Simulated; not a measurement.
# Ba3Cd2Sb4, a composed functional: a self-consistent calculation at fixed positions

Program: an electronic-structure code (development build), plane waves with its own PAW datasets. The cell is strained, with displaced atoms. It was generated, and needn't be a real material.

## Input

Lengths are in Å, energies in eV and positions fractional. Keys for the starting density, mixing and convergence are left out.

```yaml
crystal:
  lattice:
    - [0.047173, 4.817711, 0.019316]
    - [8.933621, -2.322432, -0.015668]
    - [2.922663, -7.6e-05, -7.074958]
  atoms:
    - { symbol: Ba, position: [0.109953, 0.295241, 0.40626] }
    - { symbol: Ba, position: [0.873754, 0.711592, 0.594335] }
    - { symbol: Ba, position: [0.998204, 0.005931, 0.999939] }
    - { symbol: Cd, position: [0.357603, 0.663856, 0.967313] }
    - { symbol: Cd, position: [0.692228, 0.351481, 0.007542] }
    - { symbol: Sb, position: [0.239598, 0.423271, 0.81505] }
    - { symbol: Sb, position: [0.78133, 0.592383, 0.17744] }
    - { symbol: Sb, position: [0.504721, 0.993329, 0.692173] }
    - { symbol: Sb, position: [0.466968, 0.015291, 0.326376] }
kpoints:
  mp_grid: { grid: [4, 2, 3], shift: [0.0, 0.0, 0.0] }
magnetization:
  spin_polarized: false
scf:
  occupations: { method: cold, width: 0.0112 }
  lower_state_search: "off"
hamiltonian:
  pseudopotentials: { kind: paw }
  xc: { exchange: r2scan, correlation: pbe }
basis:
  ecutwfc: 500
```

## Result

- Free energy: -60430.6399 eV per cell, -6714.5155 eV per atom (its zero depends on the PAW datasets)
- Energy extrapolated to zero smearing: -60430.6399 eV per cell
- Valence electrons: 130
- k-points at the start of the run: 14
- Spin: not polarised

Electrons near each atom are the smooth valence density's integral over a sphere (radii in Å: Ba 1.40, Cd 1.40, Sb 1.40). The spheres may overlap, only waves up to 11 Å⁻¹ are summed, and the values aren't ionic charges.

| Atom | Electrons |
|---|---|
| Ba 1 | 7.35 |
| Ba 2 | 7.35 |
| Ba 3 | 7.38 |
| Cd 4 | 18.81 |
| Cd 5 | 18.77 |
| Sb 6 | 13.28 |
| Sb 7 | 13.26 |
| Sb 8 | 13.23 |
| Sb 9 | 13.20 |

Long-wave Fourier components of the smooth valence density, as its integral over the cell times exp(-iG·r), in electrons:

| h k l | d, Å | Re | Im |
|---|---|---|---|
| 0 1 0 | 8.275 | -13.1 | 1.23 |
| 0 0 1 | 7.073 | 31.4 | 3.79 |
| 0 1 1 | 6.816 | -31.1 | 0.12 |
| 1 0 0 | 4.651 | -21.6 | 0.81 |
| 1 -1 0 | 4.599 | -16.9 | -0.55 |
| 0 1 -1 | 4.580 | -27.3 | 2.62 |
| 0 2 1 | 4.374 | -17.3 | 1.60 |
| 0 2 0 | 4.138 | 16.8 | -1.10 |
| 1 0 1 | 4.077 | 10.6 | -0.19 |
| 1 -1 -1 | 4.074 | 20.5 | 2.80 |
| 0 1 2 | 3.823 | -3.23 | -1.02 |
| 1 0 -1 | 3.720 | -22.3 | 7.39 |
| 1 -1 1 | 3.669 | -20.3 | 0.97 |
| 1 1 0 | 3.667 | -6.81 | -6.30 |

This state isn't known to be the ground state.
